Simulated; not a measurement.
# MgZnAg2, PBE: a self-consistent calculation at fixed positions

Program: an electronic-structure code (development build), plane waves with its own PAW datasets. The cell is strained, with displaced atoms. It was generated, and needn't be a real material.

## Input

Lengths are in Å, energies in eV and positions fractional. Keys for the starting density, mixing and convergence are left out.

```yaml
crystal:
  lattice:
    - [0.073687, 3.338135, 3.223677]
    - [3.333004, 0.025738, 3.271625]
    - [3.283244, 3.336323, 0.075499]
  atoms:
    - { symbol: Mg, position: [0.010722, 0.031156, 0.96048] }
    - { symbol: Zn, position: [0.543323, 0.474531, 0.460283] }
    - { symbol: Ag, position: [0.238622, 0.274632, 0.232615] }
    - { symbol: Ag, position: [0.760161, 0.752297, 0.726833] }
kpoints:
  mp_grid: { grid: [5, 5, 5], shift: [0.5, 0.5, 0.5] }
magnetization:
  spin_polarized: false
scf:
  occupations: { method: fermi_dirac }
  lower_state_search: "off"
hamiltonian:
  pseudopotentials: { kind: paw }
  xc: pbe
basis:
  ecutwfc: 420
```

## Result

- Free energy: -20424.5068 eV per cell, -5106.1267 eV per atom (its zero depends on the PAW datasets)
- Energy extrapolated to zero smearing: -20424.4868 eV per cell
- Valence electrons: 60
- k-points at the start of the run: 63
- Spin: not polarised

Electrons near each atom are the smooth valence density's integral over a sphere (radii in Å: Mg 1.40, Zn 1.40, Ag 1.40). The spheres may overlap, only waves up to 11 Å⁻¹ are summed, and the values aren't ionic charges.

| Atom | Electrons |
|---|---|
| Mg 1 | 9.02 |
| Zn 2 | 11.19 |
| Ag 3 | 18.11 |
| Ag 4 | 18.09 |

Long-wave Fourier components of the smooth valence density, as its integral over the cell times exp(-iG·r), in electrons:

| h k l | d, Å | Re | Im |
|---|---|---|---|
| 1 1 1 | 3.841 | -0.96 | -1.40 |
| 0 1 0 | 3.801 | -3.71 | -2.86 |
| 1 0 0 | 3.725 | 0.66 | 2.00 |
| 0 0 1 | 3.722 | -2.09 | -0.47 |
| 1 0 1 | 3.324 | -10.6 | -2.41 |
| 0 1 1 | 3.269 | -11.2 | 2.78 |
| 1 1 0 | 3.208 | -10.6 | -0.76 |
| 1 1 2 | 2.339 | 32.5 | 7.63 |
| 1 2 1 | 2.335 | 33.0 | 0.03 |
| 1 -1 0 | 2.323 | 32.4 | -0.44 |
| 2 1 1 | 2.318 | 33.1 | -0.46 |
| 0 1 -1 | 2.299 | 31.9 | -7.45 |
| 1 0 -1 | 2.248 | 30.9 | -7.74 |
| 2 1 2 | 2.011 | -0.18 | 0.31 |

This state isn't known to be the ground state.
